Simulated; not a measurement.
# TbS2Rb, PBE: a self-consistent calculation at fixed positions

Program: an electronic-structure code (development build), plane waves with its own PAW datasets. The cell is strained, with displaced atoms. It was generated, and needn't be a real material.

## Input

Lengths are in Å, energies in eV and positions fractional. Keys for the starting density, mixing and convergence are left out.

```yaml
crystal:
  lattice:
    - [1.94621, 3.552197, 0.027284]
    - [-2.10195, 3.642114, 0.032881]
    - [-2.060495, 1.308922, 7.740143]
  atoms:
    - { symbol: Tb, position: [0.514716, 0.96631, 0.506881] }
    - { symbol: S, position: [0.182366, 0.556224, 0.701185] }
    - { symbol: S, position: [0.784806, 0.435862, 0.310162] }
    - { symbol: Rb, position: [0.041958, 0.980235, 0.001681] }
kpoints:
  mp_grid: { grid: [5, 5, 3], shift: [0.0, 0.0, 0.0] }
magnetization:
  spin_polarized: false
scf:
  occupations: { method: fermi_dirac }
  lower_state_search: "off"
hamiltonian:
  pseudopotentials: { kind: paw }
  xc: pbe
basis:
  ecutwfc: 420
```

## Result

- Free energy: -15016.9207 eV per cell, -3754.2302 eV per atom (its zero depends on the PAW datasets)
- Energy extrapolated to zero smearing: -15016.5135 eV per cell
- Valence electrons: 40
- k-points at the start of the run: 38
- Spin: not polarised

Electrons near each atom are the smooth valence density's integral over a sphere (radii in Å: Tb 1.40, S 1.32, Rb 1.40). The spheres may overlap, only waves up to 11 Å⁻¹ are summed, and the values aren't ionic charges.

| Atom | Electrons |
|---|---|
| Tb 1 | 16.81 |
| S 2 | 5.36 |
| S 3 | 5.32 |
| Rb 4 | 7.48 |

Long-wave Fourier components of the smooth valence density, as its integral over the cell times exp(-iG·r), in electrons:

| h k l | d, Å | Re | Im |
|---|---|---|---|
| 0 0 1 | 7.726 | -13.1 | 0.79 |
| 0 0 2 | 3.863 | 13.1 | -0.87 |
| 0 1 1 | 3.556 | -8.04 | -1.61 |
| 1 1 0 | 3.543 | -7.49 | -2.19 |
| 1 1 1 | 3.449 | 11.2 | -0.36 |
| 1 0 0 | 3.426 | -5.79 | 0.12 |
| 0 1 0 | 3.422 | 11.1 | 3.14 |
| 1 0 -1 | 3.311 | 10.8 | -2.68 |
| 0 1 2 | 3.068 | 21.4 | 1.67 |
| 1 1 -1 | 3.032 | 20.8 | 2.18 |
| 1 0 1 | 2.980 | 19.6 | -2.39 |
| 1 1 2 | 2.864 | -4.44 | -0.83 |
| 0 1 -1 | 2.826 | -3.76 | -2.10 |
| 1 0 -2 | 2.765 | -5.69 | -0.53 |

This state isn't known to be the ground state.
